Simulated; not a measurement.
# Tl3Se3As, PBE: a self-consistent calculation at fixed positions

Program: an electronic-structure code (development build), plane waves with its own PAW datasets. The cell is strained, with displaced atoms. It was generated, and needn't be a real material.

## Input

Lengths are in Å, energies in eV and positions fractional. Keys for the starting density, mixing and convergence are left out.

```yaml
crystal:
  lattice:
    - [4.890248, 2.854757, 2.306114]
    - [-4.876274, 2.800091, 2.342819]
    - [-0.040355, -5.674436, 2.348056]
  atoms:
    - { symbol: Tl, position: [0.201136, 0.199183, 0.587303] }
    - { symbol: Tl, position: [0.573315, 0.198709, 0.188622] }
    - { symbol: Tl, position: [0.198637, 0.585567, 0.190922] }
    - { symbol: Se, position: [0.653212, 0.653292, 0.038929] }
    - { symbol: Se, position: [0.040028, 0.651883, 0.64432] }
    - { symbol: Se, position: [0.665767, 0.040781, 0.658291] }
    - { symbol: As, position: [0.739832, 0.744962, 0.749313] }
kpoints:
  mp_grid: { grid: [4, 4, 4], shift: [0.0, 0.0, 0.5] }
magnetization:
  spin_polarized: false
scf:
  occupations: { method: fermi_dirac }
  lower_state_search: "off"
hamiltonian:
  pseudopotentials: { kind: paw }
  xc: pbe
basis:
  ecutwfc: 420
```

## Result

- Free energy: -55595.7800 eV per cell, -7942.2543 eV per atom (its zero depends on the PAW datasets)
- Energy extrapolated to zero smearing: -55595.7495 eV per cell
- Valence electrons: 102
- k-points at the start of the run: 32
- Spin: not polarised

Electrons near each atom are the smooth valence density's integral over a sphere (radii in Å: Tl 1.40, Se 1.40, As 1.40). The spheres may overlap, only waves up to 11 Å⁻¹ are summed, and the values aren't ionic charges.

| Atom | Electrons |
|---|---|
| Tl 1 | 11.18 |
| Tl 2 | 11.17 |
| Tl 3 | 11.18 |
| Se 4 | 15.16 |
| Se 5 | 15.04 |
| Se 6 | 15.16 |
| As 7 | 14.62 |

Long-wave Fourier components of the smooth valence density, as the integral over the cell of the density times exp(-iG·r), in electrons:

| h k l | d, Å | Re | Im |
|---|---|---|---|
| 0 0 1 | 5.417 | -3.96 | 18.5 |
| 0 1 0 | 5.393 | -5.34 | 17.9 |
| 1 0 0 | 5.380 | -5.20 | 17.9 |
| 1 0 -1 | 4.926 | 0.03 | 0.22 |
| 1 -1 0 | 4.883 | 1.52 | 0.55 |
| 0 1 -1 | 4.878 | 0.31 | -0.81 |
| 1 -1 -1 | 3.650 | 12.3 | -9.20 |
| 1 1 -1 | 3.624 | 9.92 | 8.04 |
| 1 -1 1 | 3.604 | 8.78 | 9.09 |
| 0 1 1 | 3.246 | -24.1 | 19.9 |
| 1 1 0 | 3.229 | -24.9 | 20.1 |
| 1 0 1 | 3.227 | -27.5 | 20.0 |
| 1 0 -2 | 2.936 | -3.61 | -4.17 |
| 2 0 -1 | 2.918 | -6.32 | 5.74 |

This state isn't known to be the ground state.
